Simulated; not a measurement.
# S2Ho2, r2SCAN: a self-consistent calculation at fixed positions

Program: an electronic-structure code (development build), plane waves with its own PAW datasets. The system is an isolated atom, molecule or cluster in a periodic box.

## Input

Lengths are in Å, energies in eV and positions fractional. Keys for the starting density, mixing and convergence are left out.

```yaml
crystal:
  lattice:
    - [10.418582, 0.0, 0.0]
    - [0.0, 9.759099, 0.0]
    - [0.0, 0.0, 10.735402]
  atoms:
    - { symbol: S, position: [0.517899608, 0.401045367, 0.352200647] }
    - { symbol: Ho, position: [0.637089237, 0.387434892, 0.584694349], spin: 4 }
    - { symbol: Ho, position: [0.362910763, 0.612565108, 0.421557962], spin: 4 }
    - { symbol: S, position: [0.47793779, 0.600628085, 0.647799353] }
kpoints:
  mp_grid: { grid: [1, 1, 1], shift: [0.0, 0.0, 0.0] }
magnetization:
  spin_polarized: true
scf:
  occupations: { method: fermi_dirac }
hamiltonian:
  pseudopotentials: { kind: paw }
  xc: r2scan
basis:
  ecutwfc: 500
```

## Result

- Free energy: -24477.0335 eV per cell, -6119.2584 eV per atom (its zero depends on the PAW datasets)
- Energy extrapolated to zero smearing: -24476.9367 eV per cell
- Valence electrons: 54
- k-points at the start of the run: 1
- Spin: collinear
- Total spin moment of the cell: about 7.3 μB

Electrons near each atom are the smooth valence density's integral over a sphere (radii in Å: S 1.32, Ho 1.40). The spheres may overlap, only waves up to 11 Å⁻¹ are summed, and the values aren't ionic charges. The spin moments are the program's own, from other spheres that don't overlap.

| Atom | Electrons | Spin moment, μB |
|---|---|---|
| S 1 | 5.22 | -0.04 |
| Ho 2 | 18.77 | 3.40 |
| Ho 3 | 18.84 | 3.33 |
| S 4 | 5.24 | -0.04 |

Long-wave Fourier components of the smooth valence density, as its integral over the cell times exp(-iG·r), in electrons:

| h k l | d, Å | Re | Im |
|---|---|---|---|
| 0 0 1 | 10.735 | -41.4 | 0.77 |
| 1 0 0 | 10.419 | -37.7 | -0.05 |
| 0 1 0 | 9.759 | -39.4 | -0.06 |
| 1 0 1 | 7.476 | 15.6 | -0.08 |
| 1 0 -1 | 7.476 | 40.8 | 0.69 |
| 0 1 1 | 7.221 | 36.6 | -0.67 |
| 0 1 -1 | 7.221 | 23.9 | 0.23 |
| 1 1 0 | 7.122 | 46.6 | 0.04 |
| 1 -1 0 | 7.122 | 8.66 | 0.15 |
| 1 1 1 | 5.935 | -29.7 | 0.60 |
| 1 1 -1 | 5.935 | -43.3 | -0.72 |
| 1 -1 1 | 5.935 | 6.74 | -0.64 |
| 1 -1 -1 | 5.935 | -16.5 | -0.23 |
| 0 0 2 | 5.368 | 15.5 | -0.79 |

This state isn't known to be the ground state.
